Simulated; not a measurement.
# Li4H4Rh, PBE with spin-orbit coupling: a self-consistent calculation at fixed positions

Program: an electronic-structure code (development build), plane waves with its own PAW datasets. The cell is strained, with displaced atoms. It was generated, and needn't be a real material.

## Input

Lengths are in Å, energies in eV and positions fractional. Keys for the starting density, mixing and convergence are left out.

```yaml
crystal:
  lattice:
    - [-0.082323, 0.026302, 4.125075]
    - [3.104872, -3.14395, 1.978844]
    - [3.202521, 3.159276, -2.105701]
  atoms:
    - { symbol: Li, position: [0.199073, 0.171726, 0.614299] }
    - { symbol: Li, position: [0.442651, 0.352485, 0.226443] }
    - { symbol: Li, position: [0.85538, 0.789192, 0.436186] }
    - { symbol: Li, position: [0.621066, 0.604362, 0.825978] }
    - { symbol: H, position: [0.289374, 0.736594, 0.378427] }
    - { symbol: H, position: [0.0548, 0.655042, 0.753151] }
    - { symbol: H, position: [0.750461, 0.223791, 0.62294] }
    - { symbol: H, position: [0.941695, 0.352251, 0.230976] }
    - { symbol: Rh, position: [0.982867, 0.994206, 0.972254] }
kpoints:
  mp_grid: { grid: [5, 4, 4], shift: [0.5, 0.0, 0.0] }
magnetization:
  noncollinear: true
  spin_orbit: true
scf:
  occupations: { method: fermi_dirac }
hamiltonian:
  pseudopotentials: { kind: paw_fr }
  xc: pbe
basis:
  ecutwfc: 420
```

## Result

- Free energy: -7289.5325 eV per cell, -809.9481 eV per atom (its zero depends on the PAW datasets)
- Energy extrapolated to zero smearing: -7289.5050 eV per cell
- Valence electrons: 33
- k-points at the start of the run: 42
- Spin: spinor wavefunctions, with every site's spin moment under 0.01 μB

Electrons near each atom are the smooth valence density's integral over a sphere (radii in Å: Li 1.40, H 0.66, Rh 1.40). The spheres may overlap, only waves up to 11 Å⁻¹ are summed, and the values aren't ionic charges.

| Atom | Electrons |
|---|---|
| Li 1 | 2.92 |
| Li 2 | 2.87 |
| Li 3 | 3.12 |
| Li 4 | 2.87 |
| H 5 | 0.63 |
| H 6 | 0.69 |
| H 7 | 0.66 |
| H 8 | 0.64 |
| Rh 9 | 16.19 |

Long-wave Fourier components of the smooth valence density, as its integral over the cell times exp(-iG·r), in electrons:

| h k l | d, Å | Re | Im |
|---|---|---|---|
| 0 0 1 | 4.478 | 9.99 | 2.81 |
| 0 1 0 | 4.455 | 11.3 | 0.33 |
| 1 0 -1 | 3.515 | 10.2 | -0.93 |
| 1 0 0 | 3.475 | 11.6 | 1.69 |
| 1 1 -1 | 3.434 | 9.47 | -0.74 |
| 1 1 0 | 3.388 | 11.0 | 1.77 |
| 0 1 -1 | 3.164 | 9.96 | -2.17 |
| 0 1 1 | 3.152 | 7.95 | 2.52 |
| 1 -1 -1 | 2.371 | 7.46 | -1.00 |
| 1 0 -2 | 2.365 | 12.3 | -0.89 |
| 1 -1 0 | 2.361 | 12.4 | -1.15 |
| 1 1 -2 | 2.342 | 7.25 | -2.07 |
| 1 0 1 | 2.328 | 5.47 | 3.25 |
| 1 1 1 | 2.299 | 11.8 | 1.13 |

This state isn't known to be the ground state.
